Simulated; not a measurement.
# Au4F24Ca2, PBE: a self-consistent calculation at fixed positions

Program: an electronic-structure code (development build), plane waves with its own PAW datasets. The cell is strained, with displaced atoms. It was generated, and needn't be a real material.

## Input

Lengths are in Å, energies in eV and positions fractional. Keys for the starting density, mixing and convergence are left out.

```yaml
crystal:
  lattice:
    - [10.23897, -0.374282, -0.265136]
    - [-0.187141, 5.129057, 0.014974]
    - [-0.222611, 0.025145, 8.475029]
  atoms:
    - { symbol: Au, position: [0.017333, 0.530722, 0.273831] }
    - { symbol: Au, position: [0.501823, 0.546802, 0.273037] }
    - { symbol: Au, position: [0.26277, 0.014264, 0.722713] }
    - { symbol: Au, position: [0.739831, 0.999027, 0.712011] }
    - { symbol: F, position: [0.128148, 0.742218, 0.295531] }
    - { symbol: F, position: [0.615999, 0.786621, 0.296631] }
    - { symbol: F, position: [0.379187, 0.726374, 0.721587] }
    - { symbol: F, position: [0.886318, 0.741738, 0.733679] }
    - { symbol: F, position: [0.372428, 0.259258, 0.274331] }
    - { symbol: F, position: [0.85447, 0.236117, 0.280176] }
    - { symbol: F, position: [0.111805, 0.259594, 0.705175] }
    - { symbol: F, position: [0.63075, 0.244948, 0.709403] }
    - { symbol: F, position: [0.996576, 0.520614, 0.072022] }
    - { symbol: F, position: [0.493247, 0.519949, 0.07752] }
    - { symbol: F, position: [0.248731, 0.004748, 0.932401] }
    - { symbol: F, position: [0.751442, 0.011557, 0.939975] }
    - { symbol: F, position: [0.999353, 0.509548, 0.51704] }
    - { symbol: F, position: [0.509007, 0.519852, 0.489971] }
    - { symbol: F, position: [0.247945, 0.978418, 0.505101] }
    - { symbol: F, position: [0.754106, 0.966961, 0.503819] }
    - { symbol: Ca, position: [0.0008, 0.009349, 0.979248] }
    - { symbol: Ca, position: [0.49552, 0.042244, 0.01777] }
    - { symbol: F, position: [0.140465, 0.247587, 0.300779] }
    - { symbol: F, position: [0.617499, 0.231482, 0.288563] }
    - { symbol: F, position: [0.116501, 0.70237, 0.703948] }
    - { symbol: F, position: [0.631862, 0.736136, 0.714101] }
    - { symbol: F, position: [0.3705, 0.774152, 0.275005] }
    - { symbol: F, position: [0.856056, 0.736596, 0.292509] }
    - { symbol: F, position: [0.388949, 0.284331, 0.708986] }
    - { symbol: F, position: [0.90225, 0.298065, 0.697476] }
kpoints:
  mp_grid: { grid: [2, 4, 2], shift: [0.0, 0.0, 0.5] }
magnetization:
  spin_polarized: false
scf:
  occupations: { method: fermi_dirac }
  lower_state_search: "off"
hamiltonian:
  pseudopotentials: { kind: paw }
  xc: pbe
basis:
  ecutwfc: 420
```

## Result

- Free energy: -75589.8208 eV per cell, -2519.6607 eV per atom (its zero depends on the PAW datasets)
- Energy extrapolated to zero smearing: -75589.7990 eV per cell
- Valence electrons: 264
- k-points at the start of the run: 8
- Spin: not polarised

Electrons near each atom are the smooth valence density's integral over a sphere (radii in Å: Au 1.40, F 0.96, Ca 1.40). The spheres may overlap, only waves up to 11 Å⁻¹ are summed, and the values aren't ionic charges.

| Atom | Electrons |
|---|---|
| Au 1 | 20.13 |
| Au 2 | 20.38 |
| Au 3 | 18.87 |
| Au 4 | 19.56 |
| F 5 | 7.31 |
| F 6 | 6.99 |
| F 7 | 6.62 |
| F 8 | 6.60 |
| F 9 | 6.70 |
| F 10 | 6.59 |
| F 11 | 6.57 |
| F 12 | 6.81 |
| F 13 | 6.90 |
| F 14 | 7.01 |
| F 15 | 6.83 |
| F 16 | 6.72 |
| F 17 | 6.55 |
| F 18 | 6.72 |
| F 19 | 6.69 |
| F 20 | 6.72 |
| Ca 21 | 8.14 |
| Ca 22 | 8.15 |
| F 23 | 6.60 |
| F 24 | 6.59 |
| F 25 | 6.56 |
| F 26 | 6.89 |
| F 27 | 6.70 |
| F 28 | 6.57 |
| F 29 | 6.72 |
| F 30 | 6.56 |

Long-wave Fourier components of the smooth valence density, as its integral over the cell times exp(-iG·r), in electrons:

| h k l | d, Å | Re | Im |
|---|---|---|---|
| 1 0 0 | 10.208 | -2.67 | -1.45 |
| 0 0 1 | 8.466 | -23.6 | -0.39 |
| 1 0 -1 | 6.689 | 0.66 | -6.19 |
| 1 0 1 | 6.357 | -2.42 | 3.41 |
| 0 1 0 | 5.119 | 10.9 | 7.67 |
| 2 0 0 | 5.104 | 16.0 | -2.63 |
| 1 -1 0 | 4.715 | -3.59 | 3.45 |
| 2 0 -1 | 4.475 | 17.6 | 64.2 |
| 1 1 0 | 4.448 | -7.28 | 3.53 |
| 0 1 1 | 4.386 | 21.3 | 53.4 |
| 0 1 -1 | 4.375 | 6.02 | -61.3 |
| 2 0 1 | 4.274 | 11.4 | -51.8 |
| 0 0 2 | 4.233 | -86.8 | -5.15 |
| 1 -1 -1 | 4.167 | -1.70 | -5.23 |

This state isn't known to be the ground state.
